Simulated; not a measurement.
# Sr2Cl3Br, r2SCAN with spin-orbit coupling: a self-consistent calculation at fixed positions

Program: an electronic-structure code (development build), plane waves with its own PAW datasets. The cell is a crystal's, with a point defect. It was generated, and needn't be a real material.

## Input

Lengths are in Å, energies in eV and positions fractional. Keys for the starting density, mixing and convergence are left out.

```yaml
crystal:
  lattice:
    - [-3.619501, 7.164493, 3.537077]
    - [3.554701, -0.059988, 3.592254]
    - [3.545513, 3.570653, -0.0508]
  atoms:
    - { symbol: Sr, position: [0.00088, 0.005471, 0.991041] }
    - { symbol: Sr, position: [0.492152, 0.487545, 0.008299] }
    - { symbol: Cl, position: [0.140006, 0.389071, 0.230761] }
    - { symbol: Cl, position: [0.62223, 0.882318, 0.241795] }
    - { symbol: Cl, position: [0.366276, 0.119651, 0.758454] }
    - { symbol: Br, position: [0.876001, 0.628909, 0.746575] }
kpoints:
  mp_grid: { grid: [2, 4, 4], shift: [0.0, 0.5, 0.0] }
magnetization:
  noncollinear: true
  spin_orbit: true
scf:
  occupations: { method: fermi_dirac, width: 0.0111 }
hamiltonian:
  pseudopotentials: { kind: paw_fr }
  xc: r2scan
total_charge: -1
basis:
  ecutwfc: 500
```

## Result

- Free energy: -13148.4186 eV per cell, -2191.4031 eV per atom (its zero depends on the PAW datasets)
- Energy extrapolated to zero smearing: -13148.4175 eV per cell
- Valence electrons: 49
- k-points at the start of the run: 16
- Spin: spinor wavefunctions, with every site's spin moment under 0.01 μB

Electrons near each atom are the smooth valence density's integral over a sphere (radii in Å: Sr 1.40, Cl 1.28, Br 1.40). The spheres may overlap, only waves up to 11 Å⁻¹ are summed, and the values aren't ionic charges.

| Atom | Electrons |
|---|---|
| Sr 1 | 8.03 |
| Sr 2 | 8.01 |
| Cl 3 | 6.29 |
| Cl 4 | 6.28 |
| Cl 5 | 6.29 |
| Br 6 | 6.22 |

Long-wave Fourier components of the smooth valence density, as its integral over the cell times exp(-iG·r), in electrons:

| h k l | d, Å | Re | Im |
|---|---|---|---|
| 1 0 0 | 8.274 | -0.34 | -1.34 |
| 0 1 0 | 4.363 | 0.41 | -0.70 |
| 1 0 1 | 4.344 | 0.12 | 0.11 |
| 0 1 1 | 4.278 | 0.30 | 0.16 |
| 1 -1 0 | 4.179 | 12.4 | 0.47 |
| 0 0 1 | 4.165 | 13.5 | -0.43 |
| 2 0 0 | 4.137 | 11.1 | 0.12 |
| 1 1 1 | 4.087 | 12.6 | 1.06 |
| 1 1 0 | 3.603 | -5.93 | 1.16 |
| 2 0 1 | 3.591 | -5.90 | 0.15 |
| 1 -1 -1 | 3.566 | -5.84 | 0.17 |
| 2 -1 0 | 3.311 | -0.08 | -0.30 |
| 1 0 -1 | 3.305 | -0.32 | -1.40 |
| 2 1 1 | 3.256 | -0.14 | -1.05 |

A later search on this cell and these settings reached a state 1.7 meV per atom lower, so the state above isn't the ground state.
